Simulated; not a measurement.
# Ca3Au6Ge6, BLYP: a self-consistent calculation at fixed positions

Program: an electronic-structure code (development build), plane waves with its own PAW datasets. The cell is a slab in vacuum. It was generated, and needn't be a real material.

## Input

Lengths are in Å, energies in eV and positions fractional. Keys for the starting density, mixing and convergence are left out.

```yaml
crystal:
  lattice:
    - [4.497522, 0.0, 0.0]
    - [2.253205, -5.648485, 0.0]
    - [0.0, 0.0, 21.753424]
  atoms:
    - { symbol: Ca, position: [0.866207, 0.279836, 0.16865] }
    - { symbol: Ca, position: [0.779436, 0.582756, 0.356073] }
    - { symbol: Ca, position: [0.555015, 0.95069, 0.528149] }
    - { symbol: Au, position: [0.158648, 0.672991, 0.120768] }
    - { symbol: Au, position: [0.040132, 0.943346, 0.314062] }
    - { symbol: Au, position: [0.841888, 0.326977, 0.496968] }
    - { symbol: Au, position: [0.696634, 0.504429, 0.025877] }
    - { symbol: Au, position: [0.611506, 0.860735, 0.216551] }
    - { symbol: Au, position: [0.386455, 0.181611, 0.403056] }
    - { symbol: Ge, position: [0.337951, 0.308717, 0.05594] }
    - { symbol: Ge, position: [0.218076, 0.664966, 0.235411] }
    - { symbol: Ge, position: [0.018764, 0.9233, 0.422325] }
    - { symbol: Ge, position: [0.573227, 0.899972, 0.097892] }
    - { symbol: Ge, position: [0.375415, 0.243385, 0.291603] }
    - { symbol: Ge, position: [0.192027, 0.549445, 0.480909] }
kpoints:
  mp_grid: { grid: [4, 3, 1], shift: [0.0, 0.5, 0.0] }
magnetization:
  spin_polarized: false
scf:
  occupations: { method: fermi_dirac }
  lower_state_search: "off"
hamiltonian:
  pseudopotentials: { kind: paw }
  xc: blyp
basis:
  ecutwfc: 420
```

## Result

- Free energy: -110358.6613 eV per cell, -7357.2441 eV per atom (its zero depends on the PAW datasets)
- Energy extrapolated to zero smearing: -110358.5683 eV per cell
- Valence electrons: 228
- k-points at the start of the run: 7
- Spin: not polarised

Electrons near each atom are the smooth valence density's integral over a sphere (radii in Å: Ca 1.40, Au 1.40, Ge 1.40). The spheres may overlap, only waves up to 11 Å⁻¹ are summed, and the values aren't ionic charges.

| Atom | Electrons |
|---|---|
| Ca 1 | 8.35 |
| Ca 2 | 8.43 |
| Ca 3 | 8.40 |
| Au 4 | 18.02 |
| Au 5 | 18.09 |
| Au 6 | 17.90 |
| Au 7 | 17.81 |
| Au 8 | 18.01 |
| Au 9 | 17.99 |
| Ge 10 | 13.04 |
| Ge 11 | 13.31 |
| Ge 12 | 13.18 |
| Ge 13 | 12.99 |
| Ge 14 | 12.98 |
| Ge 15 | 13.04 |

Long-wave Fourier components of the smooth valence density, as its integral over the cell times exp(-iG·r), in electrons:

| h k l | d, Å | Re | Im |
|---|---|---|---|
| 0 0 1 | 21.753 | -20.4 | -126 |
| 0 0 2 | 10.877 | 25.8 | -5.27 |
| 0 0 3 | 7.251 | -16.2 | -37.4 |
| 0 1 0 | 5.649 | -1.03 | 5.77 |
| 0 1 1 | 5.467 | -5.20 | 5.39 |
| 0 1 -1 | 5.467 | -38.4 | 34.0 |
| 0 0 4 | 5.438 | 22.8 | -14.6 |
| 0 1 2 | 5.013 | -8.93 | -8.42 |
| 0 1 -2 | 5.013 | -51.9 | -45.1 |
| 0 1 3 | 4.456 | -8.20 | -5.39 |
| 0 1 -3 | 4.456 | 15.3 | -22.1 |
| 0 0 5 | 4.351 | -21.9 | -26.1 |
| 1 1 0 | 4.180 | -9.49 | 18.2 |
| 1 0 0 | 4.177 | -3.96 | -11.1 |

This state isn't known to be the ground state.
